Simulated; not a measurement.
# K4Cu4O4, a composed functional: a self-consistent calculation at fixed positions

Program: an electronic-structure code (development build), plane waves with its own PAW datasets. The cell is strained, with displaced atoms. It was generated, and needn't be a real material.

## Input

Lengths are in Å, energies in eV and positions fractional. Keys for the starting density, mixing and convergence are left out.

```yaml
crystal:
  lattice:
    - [0.025587, -0.019203, 5.498737]
    - [4.764096, -4.707369, 2.78786]
    - [4.637546, 4.606406, -2.743883]
  atoms:
    - { symbol: K, position: [0.742958, 0.18227, 0.175284] }
    - { symbol: K, position: [0.076442, 0.148819, 0.7916] }
    - { symbol: K, position: [0.76227, 0.800594, 0.809655] }
    - { symbol: K, position: [0.421745, 0.821497, 0.187365] }
    - { symbol: Cu, position: [0.126032, 0.488066, 0.224412] }
    - { symbol: Cu, position: [0.378953, 0.218888, 0.491943] }
    - { symbol: Cu, position: [0.382928, 0.495186, 0.771559] }
    - { symbol: Cu, position: [0.136891, 0.779547, 0.503577] }
    - { symbol: O, position: [0.248859, 0.792663, 0.781706] }
    - { symbol: O, position: [0.008852, 0.764481, 0.2203] }
    - { symbol: O, position: [0.225804, 0.203624, 0.195499] }
    - { symbol: O, position: [0.537423, 0.231401, 0.794042] }
kpoints:
  mp_grid: { grid: [4, 3, 3], shift: [0.5, 0.0, 0.0] }
magnetization:
  spin_polarized: false
scf:
  occupations: { method: fermi_dirac }
  lower_state_search: "off"
hamiltonian:
  pseudopotentials: { kind: paw }
  xc: { exchange: { pbe: 0.44, rpbe: 0.56 }, correlation: pbe }
basis:
  ecutwfc: 420
```

## Result

- Free energy: -34947.9674 eV per cell, -2912.3306 eV per atom (its zero depends on the PAW datasets)
- Energy extrapolated to zero smearing: -34947.9672 eV per cell
- Valence electrons: 136
- k-points at the start of the run: 18
- Spin: not polarised

Electrons near each atom are the smooth valence density's integral over a sphere (radii in Å: K 1.40, Cu 1.40, O 0.95). The spheres may overlap, only waves up to 11 Å⁻¹ are summed, and the values aren't ionic charges.

| Atom | Electrons |
|---|---|
| K 1 | 7.88 |
| K 2 | 7.92 |
| K 3 | 7.85 |
| K 4 | 7.89 |
| Cu 5 | 18.91 |
| Cu 6 | 18.70 |
| Cu 7 | 19.03 |
| Cu 8 | 19.10 |
| O 9 | 5.66 |
| O 10 | 5.65 |
| O 11 | 5.61 |
| O 12 | 5.65 |

Long-wave Fourier components of the smooth valence density, as the integral over the cell of the density times exp(-iG·r), in electrons:

| h k l | d, Å | Re | Im |
|---|---|---|---|
| 0 1 0 | 6.681 | -10.9 | -0.76 |
| 0 0 1 | 6.538 | -13.3 | 0.28 |
| 1 1 0 | 4.765 | 3.22 | 40.3 |
| 1 1 -1 | 4.747 | -0.14 | -40.3 |
| 1 0 -1 | 4.727 | 2.94 | 44.2 |
| 1 0 0 | 4.718 | -0.58 | -50.5 |
| 0 1 1 | 4.700 | -8.09 | -0.52 |
| 0 1 -1 | 4.646 | -3.98 | -1.53 |
| 1 2 0 | 3.372 | 3.95 | 3.24 |
| 1 2 -1 | 3.355 | -4.37 | -9.80 |
| 0 2 0 | 3.340 | -28.8 | 0.65 |
| 1 -1 -1 | 3.335 | -2.03 | 0.25 |
| 1 1 1 | 3.325 | -1.17 | 9.28 |
| 1 -1 0 | 3.322 | -0.23 | -5.44 |

This state isn't known to be the ground state.
